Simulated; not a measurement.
# I4Cu2Hg, revPBE: a self-consistent calculation at fixed positions

Program: an electronic-structure code (development build), plane waves with its own PAW datasets. The cell is strained, with displaced atoms. It was generated, and needn't be a real material.

## Input

Lengths are in Å, energies in eV and positions fractional. Keys for the starting density, mixing and convergence are left out.

```yaml
crystal:
  lattice:
    - [-0.036153, 5.930113, 0.076755]
    - [6.021154, -0.036153, -0.013043]
    - [3.005606, 2.869854, -6.106662]
  atoms:
    - { symbol: I, position: [0.389811, 0.402627, 0.733043] }
    - { symbol: I, position: [0.556867, 0.160724, 0.277074] }
    - { symbol: I, position: [0.884389, 0.865261, 0.743259] }
    - { symbol: I, position: [0.172371, 0.631668, 0.23341] }
    - { symbol: Cu, position: [0.746066, 0.267339, 0.494115] }
    - { symbol: Cu, position: [0.282523, 0.704229, 0.495255] }
    - { symbol: Hg, position: [0.989078, 0.003143, 0.004227] }
kpoints:
  mp_grid: { grid: [4, 4, 3], shift: [0.5, 0.0, 0.5] }
magnetization:
  spin_polarized: false
scf:
  occupations: { method: fermi_dirac, width: 0.01 }
  lower_state_search: "off"
hamiltonian:
  pseudopotentials: { kind: paw }
  xc: revpbe
basis:
  ecutwfc: 420
```

## Result

- Free energy: -57159.7393 eV per cell, -8165.6770 eV per atom (its zero depends on the PAW datasets)
- Energy extrapolated to zero smearing: -57159.7393 eV per cell
- Valence electrons: 126
- k-points at the start of the run: 24
- Spin: not polarised

Electrons near each atom are the smooth valence density's integral over a sphere (radii in Å: I 1.40, Cu 1.40, Hg 1.40). The spheres may overlap, only waves up to 11 Å⁻¹ are summed, and the values aren't ionic charges.

| Atom | Electrons |
|---|---|
| I 1 | 15.28 |
| I 2 | 15.14 |
| I 3 | 15.14 |
| I 4 | 15.16 |
| Cu 5 | 18.41 |
| Cu 6 | 18.79 |
| Hg 7 | 18.62 |

Long-wave Fourier components of the smooth valence density, as the integral over the cell of the density times exp(-iG·r), in electrons:

| h k l | d, Å | Re | Im |
|---|---|---|---|
| 0 0 1 | 6.137 | -20.9 | -1.43 |
| 0 1 1 | 5.414 | 18.1 | 3.54 |
| 0 1 0 | 5.397 | 5.92 | -0.04 |
| 1 0 0 | 5.392 | 5.99 | -5.64 |
| 1 0 1 | 5.286 | 16.6 | 5.11 |
| 1 -1 0 | 4.250 | -12.4 | 1.92 |
| 1 1 1 | 4.199 | -17.4 | -1.83 |
| 1 -1 -1 | 3.529 | 45.2 | -46.0 |
| 1 1 0 | 3.490 | 49.3 | 44.9 |
| 1 -1 1 | 3.460 | 38.1 | 40.2 |
| 1 1 2 | 3.441 | 41.9 | -42.8 |
| 1 0 -1 | 3.408 | 26.1 | -5.21 |
| 0 1 2 | 3.390 | 15.3 | 1.73 |
| 0 1 -1 | 3.378 | 21.7 | 3.28 |

This state isn't known to be the ground state.
